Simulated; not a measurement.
# Pb2In4O8, PBE: a self-consistent calculation at fixed positions

Program: an electronic-structure code (development build), plane waves with its own PAW datasets. The cell is a known structure type with other elements put in, then strained and with its atoms displaced. It was generated, and needn't be a real material.

## Input

Lengths are in Å, energies in eV and positions fractional. Keys for the starting density, mixing and convergence are left out.

```yaml
crystal:
  lattice:
    - [2.960486, -0.003308, 4.646876]
    - [0.007226, 8.883225, -0.010893]
    - [-2.57753, -0.007808, 4.660483]
  atoms:
    - { symbol: Pb, position: [0.928388, 0.757844, 0.034601] }
    - { symbol: Pb, position: [0.086814, 0.254182, 0.953567] }
    - { symbol: In, position: [0.674442, 0.942595, 0.631718] }
    - { symbol: In, position: [0.33315, 0.049688, 0.314272] }
    - { symbol: In, position: [0.353688, 0.440033, 0.267082] }
    - { symbol: In, position: [0.6552, 0.553321, 0.652139] }
    - { symbol: O, position: [0.630788, 0.940252, 0.983496] }
    - { symbol: O, position: [0.617684, 0.558114, 0.99815] }
    - { symbol: O, position: [0.989618, 0.004354, 0.348289] }
    - { symbol: O, position: [0.012688, 0.506067, 0.359562] }
    - { symbol: O, position: [0.381954, 0.046676, 0.624588] }
    - { symbol: O, position: [0.404171, 0.447302, 0.604106] }
    - { symbol: O, position: [0.373698, 0.253533, 0.160467] }
    - { symbol: O, position: [0.618626, 0.756382, 0.534317] }
kpoints:
  mp_grid: { grid: [4, 2, 4], shift: [0.0, 0.5, 0.0] }
magnetization:
  spin_polarized: false
scf:
  occupations: { method: fermi_dirac }
  lower_state_search: "off"
hamiltonian:
  pseudopotentials: { kind: paw }
  xc: pbe
basis:
  ecutwfc: 420
```

## Result

- Free energy: -50730.1666 eV per cell, -3623.5833 eV per atom (its zero depends on the PAW datasets)
- Energy extrapolated to zero smearing: -50730.1666 eV per cell
- Valence electrons: 128
- k-points at the start of the run: 16
- Spin: not polarised

Electrons near each atom are the smooth valence density's integral over a sphere (radii in Å: Pb 1.40, In 1.40, O 0.95). The spheres may overlap, only waves up to 11 Å⁻¹ are summed, and the values aren't ionic charges.

| Atom | Electrons |
|---|---|
| Pb 1 | 11.81 |
| Pb 2 | 11.81 |
| In 3 | 13.56 |
| In 4 | 12.72 |
| In 5 | 13.41 |
| In 6 | 13.20 |
| O 7 | 5.86 |
| O 8 | 5.96 |
| O 9 | 5.92 |
| O 10 | 5.87 |
| O 11 | 5.88 |
| O 12 | 5.86 |
| O 13 | 5.92 |
| O 14 | 5.86 |

Long-wave Fourier components of the smooth valence density, as its integral over the cell times exp(-iG·r), in electrons:

| h k l | d, Å | Re | Im |
|---|---|---|---|
| 0 1 0 | 8.883 | 0.56 | 0.81 |
| 1 0 0 | 4.840 | -16.3 | 0.32 |
| 0 0 1 | 4.678 | -3.84 | -7.19 |
| 1 0 1 | 4.654 | -6.16 | -9.27 |
| 0 2 0 | 4.442 | 26.7 | 3.21 |
| 1 1 0 | 4.250 | -29.6 | 1.13 |
| 1 -1 0 | 4.249 | 34.9 | 0.30 |
| 0 1 -1 | 4.144 | 7.10 | -4.53 |
| 0 1 1 | 4.135 | -12.6 | -3.66 |
| 1 -1 1 | 4.127 | -6.36 | -3.60 |
| 1 1 1 | 4.118 | 11.3 | 4.48 |
| 1 2 0 | 3.273 | -22.7 | 0.27 |
| 1 -2 0 | 3.272 | -20.9 | 2.16 |
| 0 2 -1 | 3.225 | -29.4 | 3.27 |

This state isn't known to be the ground state.
